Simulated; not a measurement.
# Sr2Cd2Se2S8, RPBE: a self-consistent calculation at fixed positions

Program: an electronic-structure code (development build), plane waves with its own PAW datasets. The cell is a known structure type with other elements put in, at an estimated volume. It was generated, and needn't be a real material.

## Input

Lengths are in Å, energies in eV and positions fractional. Keys for the starting density, mixing and convergence are left out.

```yaml
crystal:
  lattice:
    - [-10.397769, 0.0, 0.0]
    - [0.0, -5.13467, 3.220779]
    - [0.0, 5.13467, 3.220779]
  atoms:
    - { symbol: Sr, position: [0.0, 0.0, 0.0] }
    - { symbol: Sr, position: [0.5, 0.0, 0.0] }
    - { symbol: Cd, position: [0.25, 0.61211, 0.27383] }
    - { symbol: Cd, position: [0.75, 0.27383, 0.61211] }
    - { symbol: Se, position: [0.25, 0.2701, 0.7057] }
    - { symbol: Se, position: [0.75, 0.7057, 0.2701] }
    - { symbol: S, position: [0.5834, 0.9133, 0.4641] }
    - { symbol: S, position: [0.4166, 0.4641, 0.9133] }
    - { symbol: S, position: [0.9166, 0.9133, 0.4641] }
    - { symbol: S, position: [0.0834, 0.4641, 0.9133] }
    - { symbol: S, position: [0.25, 0.9147, 0.7091] }
    - { symbol: S, position: [0.75, 0.7091, 0.9147] }
    - { symbol: S, position: [0.25, 0.1958, 0.3282] }
    - { symbol: S, position: [0.75, 0.3282, 0.1958] }
kpoints:
  mp_grid: { grid: [2, 4, 4], shift: [0.5, 0.5, 0.5] }
magnetization:
  spin_polarized: false
scf:
  occupations: { method: fermi_dirac }
  lower_state_search: "off"
hamiltonian:
  pseudopotentials: { kind: paw }
  xc: rpbe
basis:
  ecutwfc: 420
```

## Result

- Free energy: -41826.1981 eV per cell, -2987.5856 eV per atom (its zero depends on the PAW datasets)
- Energy extrapolated to zero smearing: -41826.1856 eV per cell
- Valence electrons: 140
- k-points at the start of the run: 6
- Spin: not polarised

Electrons near each atom are the smooth valence density's integral over a sphere (radii in Å: Sr 1.40, Cd 1.40, Se 1.40, S 1.32). The spheres may overlap, only waves up to 11 Å⁻¹ are summed, and the values aren't ionic charges.

| Atom | Electrons |
|---|---|
| Sr 1 | 7.98 |
| Sr 2 | 7.98 |
| Cd 3 | 18.70 |
| Cd 4 | 18.70 |
| Se 5 | 15.66 |
| Se 6 | 15.66 |
| S 7 | 5.45 |
| S 8 | 5.45 |
| S 9 | 5.45 |
| S 10 | 5.45 |
| S 11 | 5.50 |
| S 12 | 5.50 |
| S 13 | 5.49 |
| S 14 | 5.49 |

Long-wave Fourier components of the smooth valence density, as its integral over the cell times exp(-iG·r), in electrons:

| h k l | d, Å | Re | Im |
|---|---|---|---|
| 0 0 1 | 5.457 | -5.36 | -5.17 |
| 0 1 0 | 5.457 | -5.36 | -5.17 |
| 2 0 0 | 5.199 | -56.3 | 0.00 |
| 0 1 -1 | 5.135 | -37.3 | 0.00 |
| 1 0 1 | 4.832 | 4.12 | -7.95 |
| 1 0 -1 | 4.832 | -4.12 | -7.95 |
| 1 1 0 | 4.832 | -4.12 | 7.95 |
| 1 -1 0 | 4.832 | 4.12 | 7.95 |
| 1 1 -1 | 4.604 | -17.0 | 0.00 |
| 1 -1 1 | 4.604 | 17.0 | 0.00 |
| 2 0 1 | 3.764 | 28.2 | 7.93 |
| 2 0 -1 | 3.764 | 28.2 | -7.93 |
| 2 1 0 | 3.764 | 28.2 | 7.93 |
| 2 -1 0 | 3.764 | 28.2 | -7.93 |

This state isn't known to be the ground state.
